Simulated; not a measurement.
# O4Au2K2Na3, r2SCAN: a self-consistent calculation at fixed positions

Program: an electronic-structure code (development build), plane waves with its own PAW datasets. The cell is a crystal's, with a point defect. It was generated, and needn't be a real material.

## Input

Lengths are in Å, energies in eV and positions fractional. Keys for the starting density, mixing and convergence are left out.

```yaml
crystal:
  lattice:
    - [10.417235, -0.227123, 0.154323]
    - [-0.12118, 5.744118, 0.034308]
    - [0.060188, 0.025079, 4.114574]
  atoms:
    - { symbol: O, position: [0.1499, 0.759282, 0.011487] }
    - { symbol: O, position: [0.848484, 0.242177, 0.991164] }
    - { symbol: O, position: [0.642364, 0.752645, 0.483892] }
    - { symbol: O, position: [0.354546, 0.271094, 0.500168] }
    - { symbol: Au, position: [0.993025, 0.009729, 0.012985] }
    - { symbol: Au, position: [0.498742, 0.506122, 0.514744] }
    - { symbol: K, position: [0.002405, 0.502284, 0.501461] }
    - { symbol: K, position: [0.501354, 0.992224, 0.014701] }
    - { symbol: Na, position: [0.73458, 0.598788, 0.991966] }
    - { symbol: Na, position: [0.773797, 0.096142, 0.479719] }
    - { symbol: Na, position: [0.227304, 0.90246, 0.505004] }
kpoints:
  mp_grid: { grid: [2, 3, 5], shift: [0.5, 0.5, 0.5] }
magnetization:
  spin_polarized: false
scf:
  occupations: { method: methfessel_paxton, width: 0.1295 }
  lower_state_search: "off"
hamiltonian:
  pseudopotentials: { kind: paw }
  xc: r2scan
total_charge: -1
basis:
  ecutwfc: 500
```

## Result

- Free energy: -36147.9031 eV per cell, -3286.1730 eV per atom (its zero depends on the PAW datasets)
- Energy extrapolated to zero smearing: -36147.9031 eV per cell
- Valence electrons: 108
- k-points at the start of the run: 15
- Spin: not polarised

Electrons near each atom are the smooth valence density's integral over a sphere (radii in Å: O 0.95, Au 1.40, K 1.40, Na 1.40). The spheres may overlap, only waves up to 11 Å⁻¹ are summed, and the values aren't ionic charges.

| Atom | Electrons |
|---|---|
| O 1 | 5.51 |
| O 2 | 5.61 |
| O 3 | 5.63 |
| O 4 | 5.57 |
| Au 5 | 17.88 |
| Au 6 | 18.07 |
| K 7 | 7.85 |
| K 8 | 7.84 |
| Na 9 | 8.30 |
| Na 10 | 8.38 |
| Na 11 | 8.32 |

Long-wave Fourier components of the smooth valence density, as its integral over the cell times exp(-iG·r), in electrons:

| h k l | d, Å | Re | Im |
|---|---|---|---|
| 1 0 0 | 10.407 | 1.16 | 9.01 |
| 0 1 0 | 5.740 | 6.48 | 4.81 |
| 2 0 0 | 5.203 | 17.0 | -0.20 |
| 1 -1 0 | 5.120 | 16.4 | -2.33 |
| 1 1 0 | 4.937 | 25.3 | -6.83 |
| 0 0 1 | 4.113 | -7.25 | -1.33 |
| 2 -1 0 | 3.941 | -29.4 | 5.41 |
| 1 0 1 | 3.865 | 26.2 | 6.46 |
| 1 0 -1 | 3.787 | 24.5 | 9.81 |
| 2 1 0 | 3.775 | 17.6 | -2.22 |
| 3 0 0 | 3.469 | -4.49 | -5.10 |
| 0 1 1 | 3.364 | 20.7 | -0.85 |
| 0 1 -1 | 3.323 | 20.0 | 6.41 |
| 2 0 1 | 3.275 | 4.96 | -0.23 |

This state isn't known to be the ground state.
